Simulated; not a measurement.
# O6Sr6B2P, r2SCAN: a self-consistent calculation at fixed positions

Program: an electronic-structure code (development build), plane waves with its own PAW datasets. The cell is a crystal's, with a point defect. It was generated, and needn't be a real material.

## Input

Lengths are in Å, energies in eV and positions fractional. Keys for the starting density, mixing and convergence are left out.

```yaml
crystal:
  lattice:
    - [5.249771, -0.021002, -0.069884]
    - [-2.643074, 4.514033, 0.081321]
    - [-0.168843, 0.129389, 12.831153]
  atoms:
    - { symbol: O, position: [0.51434, 0.023307, 0.255643] }
    - { symbol: O, position: [0.469885, 0.500391, 0.74358] }
    - { symbol: O, position: [0.976538, 0.47378, 0.246456] }
    - { symbol: O, position: [0.489675, 0.967338, 0.740719] }
    - { symbol: O, position: [0.507529, 0.515234, 0.254873] }
    - { symbol: O, position: [0.073709, 0.546218, 0.751632] }
    - { symbol: Sr, position: [0.992688, 0.008325, 0.25277] }
    - { symbol: Sr, position: [0.98971, 0.975048, 0.751656] }
    - { symbol: Sr, position: [0.352328, 0.677013, 0.106776] }
    - { symbol: Sr, position: [0.708191, 0.386958, 0.593133] }
    - { symbol: Sr, position: [0.313482, 0.694097, 0.401582] }
    - { symbol: Sr, position: [0.713957, 0.342828, 0.89642] }
    - { symbol: B, position: [0.340768, 0.711113, 0.74517] }
    - { symbol: B, position: [0.694027, 0.336934, 0.259013] }
    - { symbol: P, position: [0.968008, 0.992654, 0.003807] }
kpoints:
  mp_grid: { grid: [4, 4, 2], shift: [0.0, 0.0, 0.5] }
magnetization:
  spin_polarized: false
scf:
  occupations: { method: fermi_dirac }
  lower_state_search: "off"
hamiltonian:
  pseudopotentials: { kind: paw }
  xc: r2scan
basis:
  ecutwfc: 500
```

## Result

- Free energy: -25831.5277 eV per cell, -1722.1018 eV per atom (its zero depends on the PAW datasets)
- Energy extrapolated to zero smearing: -25831.4786 eV per cell
- Valence electrons: 107
- k-points at the start of the run: 16
- Spin: not polarised

Electrons near each atom are the smooth valence density's integral over a sphere (radii in Å: O 0.95, Sr 1.40, B 1.15, P 1.39). The spheres may overlap, only waves up to 11 Å⁻¹ are summed, and the values aren't ionic charges.

| Atom | Electrons |
|---|---|
| O 1 | 5.89 |
| O 2 | 5.78 |
| O 3 | 6.00 |
| O 4 | 6.14 |
| O 5 | 5.74 |
| O 6 | 6.09 |
| Sr 7 | 8.10 |
| Sr 8 | 8.09 |
| Sr 9 | 8.10 |
| Sr 10 | 8.01 |
| Sr 11 | 8.07 |
| Sr 12 | 8.03 |
| B 13 | 6.75 |
| B 14 | 4.80 |
| P 15 | 4.40 |

Long-wave Fourier components of the smooth valence density, as its integral over the cell times exp(-iG·r), in electrons:

| h k l | d, Å | Re | Im |
|---|---|---|---|
| 0 0 1 | 12.826 | 3.01 | -0.53 |
| 0 0 2 | 6.413 | -41.1 | -0.01 |
| 1 -1 0 | 4.550 | -11.6 | 2.97 |
| 1 0 0 | 4.519 | -6.05 | 0.83 |
| 0 1 0 | 4.503 | -9.25 | 4.93 |
| 1 -1 -1 | 4.333 | -4.61 | 2.40 |
| 1 0 -1 | 4.279 | 9.01 | 0.04 |
| 0 1 1 | 4.276 | 8.00 | -2.40 |
| 0 0 3 | 4.275 | 3.57 | -0.10 |
| 1 0 1 | 4.246 | -2.03 | 2.40 |
| 1 -1 1 | 4.244 | 11.5 | 2.72 |
| 0 1 -1 | 4.222 | -0.62 | 0.47 |
| 1 -1 -2 | 3.770 | -1.50 | -0.23 |
| 0 1 2 | 3.721 | 0.60 | -0.29 |

This state isn't known to be the ground state.
